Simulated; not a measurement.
# CoO2, PBE: a self-consistent calculation at fixed positions

Program: an electronic-structure code (development build), plane waves with its own PAW datasets. The cell is a crystal's, with a point defect. It was generated, and needn't be a real material.

## Input

Lengths are in Å, energies in eV and positions fractional. Keys for the starting density, mixing and convergence are left out.

```yaml
crystal:
  lattice:
    - [1.46234, 2.38736, 0.079472]
    - [-1.574826, 2.452304, -0.006491]
    - [0.180529, -1.543112, 4.988946]
  atoms:
    - { symbol: Co, position: [0.498413, 0.514865, 0.508473] }
    - { symbol: O, position: [0.235052, 0.230279, 0.701145] }
    - { symbol: O, position: [0.783608, 0.742747, 0.296732] }
kpoints:
  mp_grid: { grid: [7, 7, 4], shift: [0.5, 0.5, 0.5] }
magnetization:
  spin_polarized: false
scf:
  occupations: { method: fermi_dirac }
  lower_state_search: "off"
hamiltonian:
  pseudopotentials: { kind: paw }
  xc: pbe
basis:
  ecutwfc: 420
```

## Result

- Free energy: -6258.2307 eV per cell, -2086.0769 eV per atom (its zero depends on the PAW datasets)
- Energy extrapolated to zero smearing: -6258.1647 eV per cell
- Valence electrons: 29
- k-points at the start of the run: 98
- Spin: not polarised

Electrons near each atom are the smooth valence density's integral over a sphere (radii in Å: Co 1.39, O 0.95). The spheres may overlap, only waves up to 11 Å⁻¹ are summed, and the values aren't ionic charges.

| Atom | Electrons |
|---|---|
| Co 1 | 17.41 |
| O 2 | 5.54 |
| O 3 | 5.50 |

Long-wave Fourier components of the smooth valence density, as the integral over the cell of the density times exp(-iG·r), in electrons:

| h k l | d, Å | Re | Im |
|---|---|---|---|
| 0 0 1 | 5.005 | -17.9 | 0.76 |
| 0 1 0 | 2.569 | -11.0 | 1.08 |
| 1 0 0 | 2.508 | -10.1 | -0.18 |
| 0 0 2 | 2.503 | 4.96 | -1.29 |
| 0 1 -1 | 2.502 | 3.87 | -1.03 |
| 1 1 -1 | 2.375 | -10.0 | 0.35 |
| 1 0 -1 | 2.341 | 3.68 | 1.15 |
| 1 1 0 | 2.322 | 3.70 | -1.08 |
| 1 0 1 | 2.155 | 15.9 | -0.74 |
| 0 1 1 | 2.117 | 15.8 | -0.91 |
| 0 1 -2 | 2.009 | -6.40 | 0.12 |
| 1 1 -2 | 2.004 | 14.9 | 0.29 |
| 1 1 1 | 1.912 | -6.45 | 1.34 |
| 1 0 -2 | 1.871 | -6.59 | -1.21 |

This state isn't known to be the ground state. Spin polarisation was switched off, and a magnetic state may lie much lower.
